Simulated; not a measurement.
# CH3I, r2SCAN: a self-consistent calculation at fixed positions

Program: an electronic-structure code (development build), plane waves with its own PAW datasets. The system is an isolated atom, molecule or cluster in a periodic box.

## Input

Lengths are in Å, energies in eV and positions fractional. Keys for the starting density, mixing and convergence are left out.

```yaml
crystal:
  lattice:
    - [11.097762, 0.0, 0.0]
    - [0.0, 10.578499, 0.0]
    - [0.0, 0.0, 11.040443]
  atoms:
    - { symbol: C, position: [0.526813261, 0.511476383, 0.474024259], spin: 0.5 }
    - { symbol: H, position: [0.577654574, 0.58413795, 0.50941664] }
    - { symbol: H, position: [0.587887932, 0.439625684, 0.435375606] }
    - { symbol: H, position: [0.467361543, 0.545376553, 0.402493011] }
    - { symbol: I, position: [0.412112068, 0.41586205, 0.597506989], spin: 0.5 }
kpoints:
  mp_grid: { grid: [1, 1, 1], shift: [0.0, 0.0, 0.0] }
magnetization:
  spin_polarized: true
scf:
  occupations: { method: gaussian, width: 0.1427 }
hamiltonian:
  pseudopotentials: { kind: paw }
  xc: r2scan
basis:
  ecutwfc: 500
total_charge: -1
```

## Result

- Free energy: -7828.8928 eV per cell, -1565.7786 eV per atom (its zero depends on the PAW datasets)
- Energy extrapolated to zero smearing: -7828.8814 eV per cell
- Valence electrons: 25
- k-points at the start of the run: 1
- Spin: collinear
- Total spin moment of the cell: about 0.9 μB

Electrons near each atom are the smooth valence density's integral over a sphere (radii in Å: C 1.06, H 0.66, I 1.40). The spheres may overlap, only waves up to 11 Å⁻¹ are summed, and the values aren't ionic charges. The spin moments are the program's own, from other spheres that don't overlap.

| Atom | Electrons | Spin moment, μB |
|---|---|---|
| C 1 | 4.45 | 0.01 |
| H 2 | 0.95 | 0.00 |
| H 3 | 0.86 | 0.00 |
| H 4 | 0.88 | 0.00 |
| I 5 | 15.17 | 0.01 |

Long-wave Fourier components of the smooth valence density, as its integral over the cell times exp(-iG·r), in electrons:

| h k l | d, Å | Re | Im |
|---|---|---|---|
| 1 0 0 | 11.098 | -20.4 | -7.11 |
| 0 0 1 | 11.040 | -19.8 | 7.83 |
| 0 1 0 | 10.579 | -20.5 | -7.49 |
| 1 0 1 | 7.827 | 21.6 | -0.90 |
| 1 0 -1 | 7.827 | 11.9 | 11.7 |
| 1 1 0 | 7.657 | 13.2 | 11.9 |
| 1 -1 0 | 7.657 | 21.5 | -0.27 |
| 0 1 1 | 7.638 | 21.4 | -0.53 |
| 0 1 -1 | 7.638 | 12.4 | 12.2 |
| 1 1 1 | 6.292 | -18.8 | -6.28 |
| 1 1 -1 | 6.292 | -3.25 | -11.8 |
| 1 -1 1 | 6.292 | -17.9 | 7.67 |
| 1 -1 -1 | 6.292 | -17.3 | -7.03 |
| 2 0 0 | 5.549 | 11.3 | 10.6 |

This state isn't known to be the ground state.
